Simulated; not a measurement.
# Cr2Bi4, a composed functional: a self-consistent calculation at fixed positions

Program: an electronic-structure code (development build), plane waves with its own PAW datasets. The cell is a known structure type with other elements put in, at an estimated volume. It was generated, and needn't be a real material.

## Input

Lengths are in Å, energies in eV and positions fractional. Keys for the starting density, mixing and convergence are left out.

```yaml
crystal:
  lattice:
    - [0.0, 5.790773, 0.0]
    - [7.141613, -2.895386, 0.0]
    - [3.092181, 0.0, -6.601093]
  atoms:
    - { symbol: Cr, position: [0.818, 0.636, 0.631] }
    - { symbol: Cr, position: [0.182, 0.364, 0.369] }
    - { symbol: Bi, position: [0.145, 0.29, 0.895] }
    - { symbol: Bi, position: [0.855, 0.71, 0.105] }
    - { symbol: Bi, position: [0.524, 0.048, 0.743] }
    - { symbol: Bi, position: [0.476, 0.952, 0.257] }
kpoints:
  mp_grid: { grid: [4, 3, 3], shift: [0.0, 0.0, 0.0] }
magnetization:
  spin_polarized: false
scf:
  occupations: { method: tetrahedron }
  lower_state_search: "off"
hamiltonian:
  pseudopotentials: { kind: paw }
  xc: { exchange: b88, correlation: lyp }
basis:
  ecutwfc: 420
```

## Result

- Free energy: -56458.3058 eV per cell, -9409.7176 eV per atom (its zero depends on the PAW datasets)
- Valence electrons: 88
- k-points at the start of the run: 19
- Spin: not polarised

Electrons near each atom are the smooth valence density's integral over a sphere (radii in Å: Cr 1.40, Bi 1.40). The spheres may overlap, only waves up to 11 Å⁻¹ are summed, and the values aren't ionic charges.

| Atom | Electrons |
|---|---|
| Cr 1 | 12.55 |
| Cr 2 | 12.55 |
| Bi 3 | 12.64 |
| Bi 4 | 12.64 |
| Bi 5 | 12.63 |
| Bi 6 | 12.63 |

Long-wave Fourier components of the smooth valence density, as its integral over the cell times exp(-iG·r), in electrons:

| h k l | d, Å | Re | Im |
|---|---|---|---|
| 0 0 1 | 6.601 | 1.99 | 0.00 |
| 0 1 0 | 6.467 | 1.43 | 0.00 |
| 0 1 1 | 6.088 | 13.7 | 0.00 |
| 1 -1 0 | 5.285 | 1.04 | 0.00 |
| 1 0 0 | 5.285 | 1.02 | 0.00 |
| 1 0 1 | 4.526 | -2.71 | 0.00 |
| 1 -1 -1 | 4.526 | -2.71 | 0.00 |
| 0 1 -1 | 3.871 | -0.97 | 0.00 |
| 1 -1 1 | 3.816 | 12.0 | 0.00 |
| 1 0 -1 | 3.816 | 12.0 | 0.00 |
| 0 1 2 | 3.628 | 14.6 | 0.00 |
| 1 1 1 | 3.610 | 1.35 | 0.00 |
| 1 -2 -1 | 3.610 | 1.35 | 0.00 |
| 0 2 1 | 3.562 | 8.37 | 0.00 |

This state isn't known to be the ground state.
